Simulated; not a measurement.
# SbTbNi, PBE: a self-consistent calculation at fixed positions

Program: an electronic-structure code (development build), plane waves with its own PAW datasets. The cell is a known structure type with other elements put in, at an estimated volume. It was generated, and needn't be a real material.

## Input

Lengths are in Å, energies in eV and positions fractional. Keys for the starting density, mixing and convergence are left out.

```yaml
crystal:
  lattice:
    - [0.0, 3.18431977, 3.18431977]
    - [3.18431977, 0.0, 3.18431977]
    - [3.18431977, 3.18431977, 0.0]
  atoms:
    - { symbol: Sb, position: [0.0, 0.0, 0.0] }
    - { symbol: Tb, position: [0.5, 0.5, 0.5] }
    - { symbol: Ni, position: [0.25, 0.25, 0.25] }
kpoints:
  mp_grid: { grid: [5, 5, 5], shift: [0.0, 0.0, 0.0] }
magnetization:
  spin_polarized: true
scf:
  occupations: { method: tetrahedron }
hamiltonian:
  pseudopotentials: { kind: paw }
  xc: pbe
basis:
  ecutwfc: 420
```

## Result

- Free energy: -22270.5002 eV per cell, -7423.5001 eV per atom (its zero depends on the PAW datasets)
- Valence electrons: 52
- k-points at the start of the run: 10
- Spin: collinear
- Total spin moment of the cell: about 6.0 μB

Electrons near each atom are the smooth valence density's integral over a sphere (radii in Å: Sb 1.40, Tb 1.40, Ni 1.38). The spheres may overlap, only waves up to 11 Å⁻¹ are summed, and the values aren't ionic charges. The spin moments are the program's own, from other spheres that don't overlap.

| Atom | Electrons | Spin moment, μB |
|---|---|---|
| Sb 1 | 13.26 | -0.02 |
| Tb 2 | 16.87 | 5.89 |
| Ni 3 | 17.76 | 0.03 |

Long-wave Fourier components of the smooth valence density, as its integral over the cell times exp(-iG·r), in electrons:

| h k l | d, Å | Re | Im |
|---|---|---|---|
| 0 0 1 | 3.677 | -2.91 | -14.9 |
| 0 1 0 | 3.677 | -2.91 | -14.9 |
| 1 0 0 | 3.677 | -2.91 | -14.9 |
| 1 1 1 | 3.677 | -2.91 | 14.9 |
| 0 1 1 | 3.184 | 7.33 | 0.00 |
| 1 0 1 | 3.184 | 7.33 | 0.00 |
| 1 1 0 | 3.184 | 7.33 | 0.00 |
| 1 1 2 | 2.252 | 26.9 | 0.00 |
| 1 2 1 | 2.252 | 26.9 | 0.00 |
| 1 -1 0 | 2.252 | 26.9 | 0.00 |
| 2 1 1 | 2.252 | 26.9 | 0.00 |
| 0 1 -1 | 2.252 | 26.9 | 0.00 |
| 1 0 -1 | 2.252 | 26.9 | 0.00 |
| 0 1 2 | 1.920 | -1.65 | 10.0 |

This state isn't known to be the ground state. An open f shell has many self-consistent states, and a run often ends in a higher one.
